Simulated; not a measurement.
# S4Na6Au2, r2SCAN: a self-consistent calculation at fixed positions

Program: an electronic-structure code (development build), plane waves with its own PAW datasets. The cell is strained, with displaced atoms. It was generated, and needn't be a real material.

## Input

Lengths are in Å, energies in eV and positions fractional. Keys for the starting density, mixing and convergence are left out.

```yaml
crystal:
  lattice:
    - [3.824162, 2.17634, 5.615415]
    - [-3.9039, 2.23308, 5.647636]
    - [0.009269, -4.415995, 5.634129]
  atoms:
    - { symbol: S, position: [0.128398, 0.137199, 0.142542] }
    - { symbol: S, position: [0.368817, 0.356979, 0.36642] }
    - { symbol: S, position: [0.862025, 0.87233, 0.825568] }
    - { symbol: S, position: [0.612611, 0.643394, 0.646894] }
    - { symbol: Na, position: [0.953524, 0.524796, 0.255774] }
    - { symbol: Na, position: [0.237445, 0.984761, 0.541505] }
    - { symbol: Na, position: [0.514035, 0.249195, 0.993919] }
    - { symbol: Na, position: [0.03375, 0.47776, 0.744558] }
    - { symbol: Na, position: [0.73975, 0.02001, 0.491733] }
    - { symbol: Na, position: [0.472645, 0.736413, 0.038353] }
    - { symbol: Au, position: [0.002218, 0.989094, 0.003374] }
    - { symbol: Au, position: [0.503394, 0.498388, 0.481328] }
kpoints:
  mp_grid: { grid: [3, 3, 3], shift: [0.0, 0.5, 0.5] }
magnetization:
  spin_polarized: false
scf:
  occupations: { method: gaussian, width: 0.0105 }
  lower_state_search: "off"
hamiltonian:
  pseudopotentials: { kind: paw }
  xc: r2scan
basis:
  ecutwfc: 500
```

## Result

- Free energy: -38894.1962 eV per cell, -3241.1830 eV per atom (its zero depends on the PAW datasets)
- Energy extrapolated to zero smearing: -38894.1962 eV per cell
- Valence electrons: 116
- k-points at the start of the run: 14
- Spin: not polarised

Electrons near each atom are the smooth valence density's integral over a sphere (radii in Å: S 1.32, Na 1.40, Au 1.40). The spheres may overlap, only waves up to 11 Å⁻¹ are summed, and the values aren't ionic charges.

| Atom | Electrons |
|---|---|
| S 1 | 5.36 |
| S 2 | 5.50 |
| S 3 | 5.33 |
| S 4 | 5.35 |
| Na 5 | 8.22 |
| Na 6 | 8.28 |
| Na 7 | 8.24 |
| Na 8 | 8.24 |
| Na 9 | 8.32 |
| Na 10 | 8.26 |
| Au 11 | 17.90 |
| Au 12 | 18.06 |

Long-wave Fourier components of the smooth valence density, as the integral over the cell of the density times exp(-iG·r), in electrons:

| h k l | d, Å | Re | Im |
|---|---|---|---|
| 0 1 0 | 6.257 | -0.05 | 0.68 |
| 0 0 1 | 6.166 | -1.39 | -1.41 |
| 1 0 0 | 6.157 | -0.77 | -0.11 |
| 1 1 1 | 5.632 | -0.48 | -2.02 |
| 1 0 1 | 5.240 | 18.9 | 1.63 |
| 0 1 1 | 5.236 | 16.3 | 4.47 |
| 1 1 0 | 5.209 | 19.1 | 0.48 |
| 1 -1 0 | 3.864 | 26.8 | -1.49 |
| 0 1 -1 | 3.857 | 24.6 | -2.55 |
| 1 0 -1 | 3.808 | 22.1 | -4.22 |
| 1 2 1 | 3.587 | 25.4 | 2.86 |
| 1 1 2 | 3.562 | 23.7 | 3.13 |
| 2 1 1 | 3.550 | 20.8 | -0.03 |
| 1 -1 1 | 3.290 | -1.91 | -2.31 |

This state isn't known to be the ground state.
